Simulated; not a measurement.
# Sn2H8, r2SCAN: a self-consistent calculation at fixed positions

Program: an electronic-structure code (development build), plane waves with its own PAW datasets. The cell is a slab in vacuum. It was generated, and needn't be a real material.

## Input

Lengths are in Å, energies in eV and positions fractional. Keys for the starting density, mixing and convergence are left out.

```yaml
crystal:
  lattice:
    - [7.979394, 0.0, 0.0]
    - [1.224608, 4.328879, 0.0]
    - [0.0, 0.0, 17.202075]
  atoms:
    - { symbol: Sn, position: [0.745201, 0.518475, 0.192465] }
    - { symbol: Sn, position: [0.244256, 0.923006, 0.068597] }
    - { symbol: H, position: [0.795976, 0.709051, 0.110871] }
    - { symbol: H, position: [0.689167, 0.29921, 0.015046] }
    - { symbol: H, position: [0.178787, 0.739058, 0.14312] }
    - { symbol: H, position: [0.288237, 0.14561, 0.242377] }
    - { symbol: H, position: [0.554643, 0.379016, 0.167438] }
    - { symbol: H, position: [0.915148, 0.202157, 0.220584] }
    - { symbol: H, position: [0.411046, 0.047697, 0.089454] }
    - { symbol: H, position: [0.084188, 0.244841, 0.03667] }
kpoints:
  mp_grid: { grid: [3, 4, 1], shift: [0.0, 0.0, 0.0] }
magnetization:
  spin_polarized: false
scf:
  occupations: { method: fermi_dirac, width: 0.0105 }
  lower_state_search: "off"
hamiltonian:
  pseudopotentials: { kind: paw }
  xc: r2scan
basis:
  ecutwfc: 500
```

## Result

- Free energy: -12194.4619 eV per cell, -1219.4462 eV per atom (its zero depends on the PAW datasets)
- Energy extrapolated to zero smearing: -12194.4619 eV per cell
- Valence electrons: 36
- k-points at the start of the run: 7
- Spin: not polarised

Electrons near each atom are the smooth valence density's integral over a sphere (radii in Å: Sn 1.40, H 0.66). The spheres may overlap, only waves up to 11 Å⁻¹ are summed, and the values aren't ionic charges.

| Atom | Electrons |
|---|---|
| Sn 1 | 12.28 |
| Sn 2 | 12.45 |
| H 3 | 0.61 |
| H 4 | 0.46 |
| H 5 | 0.64 |
| H 6 | 0.46 |
| H 7 | 0.58 |
| H 8 | 0.63 |
| H 9 | 0.68 |
| H 10 | 0.64 |

Long-wave Fourier components of the smooth valence density, as its integral over the cell times exp(-iG·r), in electrons:

| h k l | d, Å | Re | Im |
|---|---|---|---|
| 0 0 1 | 17.202 | 22.2 | -23.6 |
| 0 0 2 | 8.601 | -1.44 | -22.9 |
| 1 0 0 | 7.678 | 0.06 | -0.17 |
| 1 0 1 | 7.011 | 5.80 | -6.10 |
| 1 0 -1 | 7.011 | -5.47 | -6.45 |
| 0 0 3 | 5.734 | -8.43 | -6.99 |
| 1 0 2 | 5.728 | -0.73 | -14.9 |
| 1 0 -2 | 5.728 | 1.65 | -15.3 |
| 1 0 3 | 4.594 | -14.1 | -12.0 |
| 1 0 -3 | 4.594 | 15.6 | -11.8 |
| 0 1 0 | 4.329 | -0.62 | 3.57 |
| 1 1 0 | 4.305 | 4.38 | -20.3 |
| 0 0 4 | 4.301 | -0.04 | -0.06 |
| 0 1 1 | 4.198 | 6.49 | 8.72 |

This state isn't known to be the ground state.
